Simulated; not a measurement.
# F3KCu, PBE0: a self-consistent calculation at fixed positions

Program: an electronic-structure code (development build), plane waves with its own PAW datasets. The cell is a known structure type with other elements put in, at an estimated volume. It was generated, and needn't be a real material.

## Input

Lengths are in Å, energies in eV and positions fractional. Keys for the starting density, mixing and convergence are left out.

```yaml
crystal:
  lattice:
    - [4.23717, 0.0, 0.0]
    - [0.0, 4.23717, 0.0]
    - [0.0, 0.0, 4.23717]
  atoms:
    - { symbol: F, position: [0.5, 0.0, 0.0], spin: 0.0 }
    - { symbol: F, position: [0.0, 0.5, 0.0], spin: 0.0 }
    - { symbol: F, position: [0.0, 0.0, 0.5], spin: 0.0 }
    - { symbol: K, position: [0.5, 0.5, 0.5], spin: 0.0 }
    - { symbol: Cu, position: [0.0, 0.0, 0.0], spin: 1.0 }
kpoints:
  mp_grid: { grid: [4, 4, 4], shift: [0, 0, 0] }
magnetization:
  spin_polarized: true
scf:
  occupations: { method: fermi_dirac }
hamiltonian:
  pseudopotentials: { kind: paw }
  xc: pbe0
basis:
  ecutwfc: 420
```

## Result

- Free energy: -10590.2709 eV per cell, -2118.0542 eV per atom (its zero depends on the PAW datasets)
- Energy extrapolated to zero smearing: -10590.2709 eV per cell
- Valence electrons: 49
- k-points at the start of the run: 10
- Spin: collinear
- Total spin moment of the cell: about 1.0 μB

Electrons near each atom are the smooth valence density's integral over a sphere (radii in Å: F 0.96, K 1.40, Cu 1.40). The spheres may overlap, only waves up to 11 Å⁻¹ are summed, and the values aren't ionic charges. The spin moments are the program's own, from other spheres that don't overlap.

| Atom | Electrons | Spin moment, μB |
|---|---|---|
| F 1 | 6.72 | 0.02 |
| F 2 | 6.71 | 0.07 |
| F 3 | 6.72 | 0.02 |
| K 4 | 7.82 | 0.00 |
| Cu 5 | 18.11 | 0.88 |

Long-wave Fourier components of the smooth valence density, as the integral over the cell of the density times exp(-iG·r), in electrons:

| h k l | d, Å | Re | Im |
|---|---|---|---|
| 0 0 1 | 4.237 | 15.9 | 0.00 |
| 0 1 0 | 4.237 | 16.0 | 0.00 |
| 1 0 0 | 4.237 | 15.9 | 0.00 |
| 0 1 1 | 2.996 | 13.8 | 0.00 |
| 0 1 -1 | 2.996 | 13.8 | 0.00 |
| 1 0 1 | 2.996 | 13.7 | 0.00 |
| 1 0 -1 | 2.996 | 13.7 | 0.00 |
| 1 1 0 | 2.996 | 13.8 | 0.00 |
| 1 -1 0 | 2.996 | 13.8 | 0.00 |
| 1 1 1 | 2.446 | -5.60 | 0.00 |
| 1 1 -1 | 2.446 | -5.60 | 0.00 |
| 1 -1 1 | 2.446 | -5.60 | 0.00 |
| 1 -1 -1 | 2.446 | -5.60 | 0.00 |
| 0 0 2 | 2.119 | 27.8 | 0.00 |

A later search on this cell and these settings reached a state 13 meV per atom lower, so the state above isn't the ground state.
